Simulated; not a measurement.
# S6Au2Tl2, r2SCAN: a self-consistent calculation at fixed positions

Program: an electronic-structure code (development build), plane waves with its own PAW datasets. The cell is a known structure type with other elements put in, at an estimated volume, with no exact symmetry. It was generated, and needn't be a real material.

## Input

Lengths are in Å, energies in eV and positions fractional. Keys for the starting density, mixing and convergence are left out.

```yaml
crystal:
  lattice:
    - [-0.04162324, 7.27496019, -0.0332039]
    - [4.11027754, -3.68315855, 4.70168169]
    - [4.09221937, 3.63525412, -4.72240699]
  atoms:
    - { symbol: S, position: [0.506427, 0.310426, 0.300189] }
    - { symbol: S, position: [0.499207, 0.709526, 0.701327] }
    - { symbol: Au, position: [0.333554, 0.351673, 0.683595] }
    - { symbol: Au, position: [0.679349, 0.660403, 0.308693] }
    - { symbol: Tl, position: [0.012242, 0.74034, 0.726945] }
    - { symbol: Tl, position: [0.990697, 0.258458, 0.276053] }
    - { symbol: S, position: [0.464163, 0.214742, 0.769422] }
    - { symbol: S, position: [0.986527, 0.21556, 0.762651] }
    - { symbol: S, position: [0.523423, 0.767079, 0.228701] }
    - { symbol: S, position: [0.009676, 0.779967, 0.230403] }
kpoints:
  mp_grid: { grid: [3, 3, 3], shift: [0.0, 0.5, 0.0] }
magnetization:
  spin_polarized: false
scf:
  occupations: { method: fermi_dirac }
  lower_state_search: "off"
hamiltonian:
  pseudopotentials: { kind: paw }
  xc: r2scan
basis:
  ecutwfc: 500
```

## Result

- Free energy: -54670.5446 eV per cell, -5467.0545 eV per atom (its zero depends on the PAW datasets)
- Energy extrapolated to zero smearing: -54670.3879 eV per cell
- Valence electrons: 100
- k-points at the start of the run: 14
- Spin: not polarised

Electrons near each atom are the smooth valence density's integral over a sphere (radii in Å: S 1.32, Au 1.40, Tl 1.40). The spheres may overlap, only waves up to 11 Å⁻¹ are summed, and the values aren't ionic charges.

| Atom | Electrons |
|---|---|
| S 1 | 5.41 |
| S 2 | 5.33 |
| Au 3 | 18.69 |
| Au 4 | 18.93 |
| Tl 5 | 11.08 |
| Tl 6 | 11.08 |
| S 7 | 5.48 |
| S 8 | 5.59 |
| S 9 | 5.58 |
| S 10 | 5.90 |

Long-wave Fourier components of the smooth valence density, as its integral over the cell times exp(-iG·r), in electrons:

| h k l | d, Å | Re | Im |
|---|---|---|---|
| 0 0 1 | 6.193 | -16.7 | -0.19 |
| 0 1 0 | 6.162 | -19.4 | 1.01 |
| 1 -1 1 | 5.777 | -4.15 | -1.49 |
| 1 0 0 | 5.725 | -3.59 | 0.32 |
| 1 -1 0 | 5.474 | 33.4 | 0.09 |
| 1 0 1 | 5.411 | 33.9 | -0.51 |
| 0 1 -1 | 4.695 | -5.42 | 0.44 |
| 0 1 1 | 4.101 | 19.4 | 0.88 |
| 2 -1 1 | 3.637 | 35.9 | -1.28 |
| 1 -2 1 | 3.570 | -11.2 | -0.62 |
| 1 -1 2 | 3.564 | -17.8 | -0.68 |
| 1 0 -1 | 3.558 | -19.4 | 0.98 |
| 1 1 0 | 3.529 | -10.3 | 0.60 |
| 1 -2 0 | 3.354 | -26.5 | -0.17 |

This state isn't known to be the ground state.
